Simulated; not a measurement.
# AuTbNdSi4Al6, r2SCAN: a self-consistent calculation at fixed positions

Program: an electronic-structure code (development build), plane waves with its own PAW datasets. The cell is a crystal's, with a point defect. It was generated, and needn't be a real material.

## Input

Lengths are in Å, energies in eV and positions fractional. Keys for the starting density, mixing and convergence are left out.

```yaml
crystal:
  lattice:
    - [2.067284, 3.669492, -0.052964]
    - [-2.176585, 3.732598, -0.137376]
    - [0.375759, -2.90912, 16.981226]
  atoms:
    - { symbol: Au, position: [0.998078, 0.97353, 0.999099] }
    - { symbol: Tb, position: [0.43536, 0.406489, 0.296016] }
    - { symbol: Nd, position: [0.573007, 0.468163, 0.697733] }
    - { symbol: Si, position: [0.103235, 0.204707, 0.40347] }
    - { symbol: Si, position: [0.892571, 0.846896, 0.586627] }
    - { symbol: Al, position: [0.743971, 0.694568, 0.062563] }
    - { symbol: Al, position: [0.242886, 0.303586, 0.951442] }
    - { symbol: Al, position: [0.792063, 0.808537, 0.440745] }
    - { symbol: Al, position: [0.162729, 0.157025, 0.550032] }
    - { symbol: Si, position: [0.763253, 0.678811, 0.206778] }
    - { symbol: Si, position: [0.27901, 0.259003, 0.821369] }
    - { symbol: Al, position: [0.079995, 0.019135, 0.153845] }
    - { symbol: Al, position: [0.905895, 0.95818, 0.840281] }
kpoints:
  mp_grid: { grid: [5, 5, 1], shift: [0.5, 0.0, 0.0] }
magnetization:
  spin_polarized: false
scf:
  occupations: { method: fermi_dirac }
  lower_state_search: standard
hamiltonian:
  pseudopotentials: { kind: paw }
  xc: r2scan
basis:
  ecutwfc: 500
```

## Result

- Free energy: -36259.3174 eV per cell, -2789.1783 eV per atom (its zero depends on the PAW datasets)
- Energy extrapolated to zero smearing: -36259.0392 eV per cell
- Valence electrons: 86
- k-points at the start of the run: 13
- Spin: not polarised

Electrons near each atom are the smooth valence density's integral over a sphere (radii in Å: Au 1.40, Tb 1.40, Nd 1.40, Si 1.40, Al 1.40). The spheres may overlap, only waves up to 11 Å⁻¹ are summed, and the values aren't ionic charges.

| Atom | Electrons |
|---|---|
| Au 1 | 18.21 |
| Tb 2 | 16.85 |
| Nd 3 | 11.53 |
| Si 4 | 3.53 |
| Si 5 | 3.54 |
| Al 6 | 2.23 |
| Al 7 | 2.41 |
| Al 8 | 2.21 |
| Al 9 | 2.16 |
| Si 10 | 3.51 |
| Si 11 | 3.65 |
| Al 12 | 2.12 |
| Al 13 | 2.21 |

Long-wave Fourier components of the smooth valence density, as its integral over the cell times exp(-iG·r), in electrons:

| h k l | d, Å | Re | Im |
|---|---|---|---|
| 0 0 1 | 16.891 | 8.38 | -5.64 |
| 0 0 2 | 8.446 | -3.44 | 3.10 |
| 0 0 3 | 5.630 | 30.0 | 5.44 |
| 0 0 4 | 4.223 | 19.6 | -4.64 |
| 0 1 -1 | 3.716 | 20.5 | 0.59 |
| 1 1 -1 | 3.700 | -0.44 | -1.02 |
| 0 1 0 | 3.697 | -2.76 | -7.06 |
| 1 1 0 | 3.631 | 22.7 | 11.2 |
| 1 0 0 | 3.627 | -0.80 | -1.26 |
| 1 1 -2 | 3.598 | 7.80 | -3.13 |
| 1 0 -1 | 3.593 | 22.8 | -4.32 |
| 0 1 -2 | 3.565 | 21.5 | 10.5 |
| 0 1 1 | 3.516 | 13.6 | 8.68 |
| 1 0 1 | 3.501 | 10.9 | 4.47 |

This state isn't known to be the ground state.
